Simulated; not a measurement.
# CuCrS2, a composed functional: a self-consistent calculation at fixed positions

Program: an electronic-structure code (development build), plane waves with its own PAW datasets. The cell is strained, with displaced atoms. It was generated, and needn't be a real material.

## Input

Lengths are in Å, energies in eV and positions fractional. Keys for the starting density, mixing and convergence are left out.

```yaml
crystal:
  lattice:
    - [3.494824, -0.041509, -0.026454]
    - [-1.78336, 3.082383, 0.002097]
    - [-0.023394, -2.064091, 6.298598]
  atoms:
    - { symbol: Cu, position: [0.143415, 0.29474, 0.444123], spin: 1.0 }
    - { symbol: Cr, position: [0.935153, 0.905757, 0.984787], spin: -3.0 }
    - { symbol: S, position: [0.303671, 0.491762, 0.731861], spin: 0.0 }
    - { symbol: S, position: [0.806616, 0.590812, 0.278643], spin: 0.0 }
kpoints:
  mp_grid: { grid: [4, 4, 2], shift: [0, 0, 0] }
magnetization:
  spin_polarized: true
scf:
  occupations: { method: fermi_dirac }
hamiltonian:
  pseudopotentials: { kind: paw }
  xc:
    exchange: pbe
    correlation: pbe
    exx: { coeff: 0.367, omega: 0.195 }
basis:
  ecutwfc: 420
```

## Result

The hybrid ran on the mesh above. Its free energy and density were then corrected to a 6×6×3 mesh, by adding the change that a PBE run showed between the two meshes.

- Free energy: -11806.4193 eV per cell, -2951.6048 eV per atom (its zero depends on the PAW datasets)
- Valence electrons: 45
- k-points at the start of the run: 20
- Spin: collinear
- Total spin moment of the cell: about -3.0 μB

Electrons near each atom are the smooth valence density's integral over a sphere (radii in Å: Cu 1.40, Cr 1.40, S 1.32). The spheres may overlap, only waves up to 11 Å⁻¹ are summed, and the values aren't ionic charges. The spin moments are the program's own, from other spheres that don't overlap.

| Atom | Electrons | Spin moment, μB |
|---|---|---|
| Cu 1 | 19.58 | 0.18 |
| Cr 2 | 12.99 | -3.22 |
| S 3 | 5.96 | 0.19 |
| S 4 | 5.58 | 0.14 |

Long-wave Fourier components of the smooth valence density, as the integral over the cell of the density times exp(-iG·r), in electrons:

| h k l | d, Å | Re | Im |
|---|---|---|---|
| 0 0 1 | 6.290 | -5.69 | -4.82 |
| 0 0 2 | 3.145 | 15.3 | 11.8 |
| 1 -1 0 | 3.031 | 19.3 | 10.1 |
| 0 1 -1 | 3.025 | 16.0 | 16.5 |
| 1 0 0 | 2.959 | 17.5 | -7.67 |
| 1 -1 1 | 2.908 | 0.38 | -14.1 |
| 0 1 0 | 2.905 | -1.00 | -7.42 |
| 1 0 -1 | 2.876 | -0.46 | 17.9 |
| 1 -1 -1 | 2.582 | 0.37 | -10.2 |
| 0 1 -2 | 2.577 | 0.21 | -5.00 |
| 1 0 1 | 2.515 | -0.87 | 9.69 |
| 1 0 -2 | 2.370 | 8.08 | -11.4 |
| 0 1 1 | 2.369 | 6.37 | 17.5 |
| 1 -1 2 | 2.369 | 6.77 | 12.9 |

This state isn't known to be the ground state. The atoms' spin moments are those before the correction to the finer mesh. A hybrid can settle in a wrong state on a partly filled d or f shell, so these values are doubtful.
